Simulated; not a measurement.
# Eu2In4As4, PBE: a self-consistent calculation at fixed positions

Program: an electronic-structure code (development build), plane waves with its own PAW datasets. The cell matches entry 4306483 of the Crystallography Open Database, at 1.003 times its volume per atom.

## Input

Lengths are in Å, energies in eV and positions fractional. Keys for the starting density, mixing and convergence are left out.

```yaml
crystal:
  lattice:
    - [4.210668, 0.0, 0.0]
    - [-2.105334, 3.646547, 0.0]
    - [0.0, 0.0, 17.905976]
  atoms:
    - { symbol: Eu, position: [0.0, 0.0, 0.5] }
    - { symbol: Eu, position: [0.0, 0.0, 0.0] }
    - { symbol: In, position: [0.6667, 0.3333, 0.32729] }
    - { symbol: In, position: [0.3334, 0.6667, 0.82729] }
    - { symbol: In, position: [0.6667, 0.3333, 0.17271] }
    - { symbol: In, position: [0.3333, 0.6666, 0.67271] }
    - { symbol: As, position: [0.3333, 0.6667, 0.39253] }
    - { symbol: As, position: [0.6666, 0.3333, 0.89253] }
    - { symbol: As, position: [0.3333, 0.6667, 0.10747] }
    - { symbol: As, position: [0.6667, 0.3334, 0.60747] }
kpoints:
  mp_grid: { grid: [5, 5, 1], shift: [0.0, 0.0, 0.0] }
magnetization:
  spin_polarized: false
scf:
  occupations: { method: fermi_dirac }
  lower_state_search: "off"
hamiltonian:
  pseudopotentials: { kind: paw }
  xc: pbe
basis:
  ecutwfc: 420
```

## Result

- Free energy: -59341.3356 eV per cell, -5934.1336 eV per atom (its zero depends on the PAW datasets)
- Energy extrapolated to zero smearing: -59340.4402 eV per cell
- Valence electrons: 146
- k-points at the start of the run: 9
- Spin: not polarised

Electrons near each atom are the smooth valence density's integral over a sphere (radii in Å: Eu 1.40, In 1.40, As 1.40). The spheres may overlap, only waves up to 11 Å⁻¹ are summed, and the values aren't ionic charges.

| Atom | Electrons |
|---|---|
| Eu 1 | 14.75 |
| Eu 2 | 14.75 |
| In 3 | 11.49 |
| In 4 | 11.49 |
| In 5 | 11.49 |
| In 6 | 11.49 |
| As 7 | 14.16 |
| As 8 | 14.16 |
| As 9 | 14.16 |
| As 10 | 14.16 |

Long-wave Fourier components of the smooth valence density, as its integral over the cell times exp(-iG·r), in electrons:

| h k l | d, Å | Re | Im |
|---|---|---|---|
| 0 0 2 | 8.953 | 16.5 | 0.00 |
| 0 0 4 | 4.476 | -33.5 | 0.00 |
| 0 1 0 | 3.647 | -17.9 | 0.00 |
| 1 0 0 | 3.647 | -17.9 | 0.00 |
| 1 -1 0 | 3.647 | -17.9 | 0.00 |
| 0 1 1 | 3.573 | -2.21 | -0.01 |
| 0 1 -1 | 3.573 | 2.22 | 0.01 |
| 1 0 1 | 3.573 | 2.21 | -0.01 |
| 1 0 -1 | 3.573 | -2.22 | 0.01 |
| 1 -1 1 | 3.573 | -2.21 | 0.02 |
| 1 -1 -1 | 3.573 | 2.21 | -0.02 |
| 0 1 2 | 3.377 | 25.9 | 0.01 |
| 0 1 -2 | 3.377 | 25.9 | -0.01 |
| 1 0 2 | 3.377 | 25.9 | -0.01 |

This state isn't known to be the ground state.
